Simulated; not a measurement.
# Tl2Li2Se4Lu4, a composed functional: a self-consistent calculation at fixed positions

Program: an electronic-structure code (development build), plane waves with its own PAW datasets. The cell is a stack of two films. It was generated, and needn't be a real material.

## Input

Lengths are in Å, energies in eV and positions fractional. Keys for the starting density, mixing and convergence are left out.

```yaml
crystal:
  lattice:
    - [3.722313, -0.025772, 0.084403]
    - [0.030739, -4.234734, 0.01412]
    - [0.368064, -0.051623, 15.759447]
  atoms:
    - { symbol: Tl, position: [0.473126, 0.25621, 0.08271] }
    - { symbol: Tl, position: [0.387568, 0.752357, 0.231395] }
    - { symbol: Li, position: [0.980039, 0.675599, 0.074707] }
    - { symbol: Li, position: [0.017938, 0.293395, 0.23487] }
    - { symbol: Se, position: [0.9292, 0.779244, 0.399563] }
    - { symbol: Se, position: [0.473527, 0.274194, 0.572345] }
    - { symbol: Se, position: [0.961477, 0.787507, 0.735723] }
    - { symbol: Se, position: [0.406394, 0.306524, 0.907031] }
    - { symbol: Lu, position: [0.442996, 0.273907, 0.404679] }
    - { symbol: Lu, position: [0.942133, 0.784133, 0.558263] }
    - { symbol: Lu, position: [0.433516, 0.246298, 0.732148] }
    - { symbol: Lu, position: [0.016241, 0.765593, 0.908987] }
kpoints:
  mp_grid: { grid: [5, 4, 2], shift: [0.5, 0.5, 0.0] }
magnetization:
  spin_polarized: false
scf:
  occupations: { method: fermi_dirac, width: 0.0188 }
  lower_state_search: "off"
hamiltonian:
  pseudopotentials: { kind: paw }
  xc: { exchange: r2scan, correlation: pbe }
basis:
  ecutwfc: 500
```

## Result

- Free energy: -104211.6345 eV per cell, -8684.3029 eV per atom (its zero depends on the PAW datasets)
- Energy extrapolated to zero smearing: -104211.6318 eV per cell
- Valence electrons: 196
- k-points at the start of the run: 20
- Spin: not polarised

Electrons near each atom are the smooth valence density's integral over a sphere (radii in Å: Tl 1.40, Li 1.40, Se 1.40, Lu 1.40). The spheres may overlap, only waves up to 11 Å⁻¹ are summed, and the values aren't ionic charges.

| Atom | Electrons |
|---|---|
| Tl 1 | 11.39 |
| Tl 2 | 11.39 |
| Li 3 | 2.91 |
| Li 4 | 2.90 |
| Se 5 | 15.38 |
| Se 6 | 15.48 |
| Se 7 | 15.39 |
| Se 8 | 15.43 |
| Lu 9 | 22.94 |
| Lu 10 | 23.06 |
| Lu 11 | 23.06 |
| Lu 12 | 23.02 |

Long-wave Fourier components of the smooth valence density, as its integral over the cell times exp(-iG·r), in electrons:

| h k l | d, Å | Re | Im |
|---|---|---|---|
| 0 0 1 | 15.747 | -25.1 | 31.5 |
| 0 0 2 | 7.873 | 11.1 | 20.2 |
| 0 0 3 | 5.249 | -2.01 | -0.88 |
| 0 1 0 | 4.234 | 0.83 | -0.10 |
| 0 1 1 | 4.095 | -3.80 | 5.85 |
| 0 1 -1 | 4.083 | -6.83 | -2.35 |
| 0 0 4 | 3.937 | -12.8 | 20.7 |
| 0 1 2 | 3.739 | -6.99 | 0.54 |
| 0 1 -2 | 3.720 | 1.13 | 7.68 |
| 1 0 0 | 3.719 | -8.46 | -17.2 |
| 1 0 1 | 3.657 | 3.66 | -0.42 |
| 1 0 -1 | 3.583 | 1.30 | -22.5 |
| 1 0 2 | 3.424 | 21.2 | 16.0 |
| 0 1 3 | 3.306 | -35.7 | -13.8 |

This state isn't known to be the ground state.
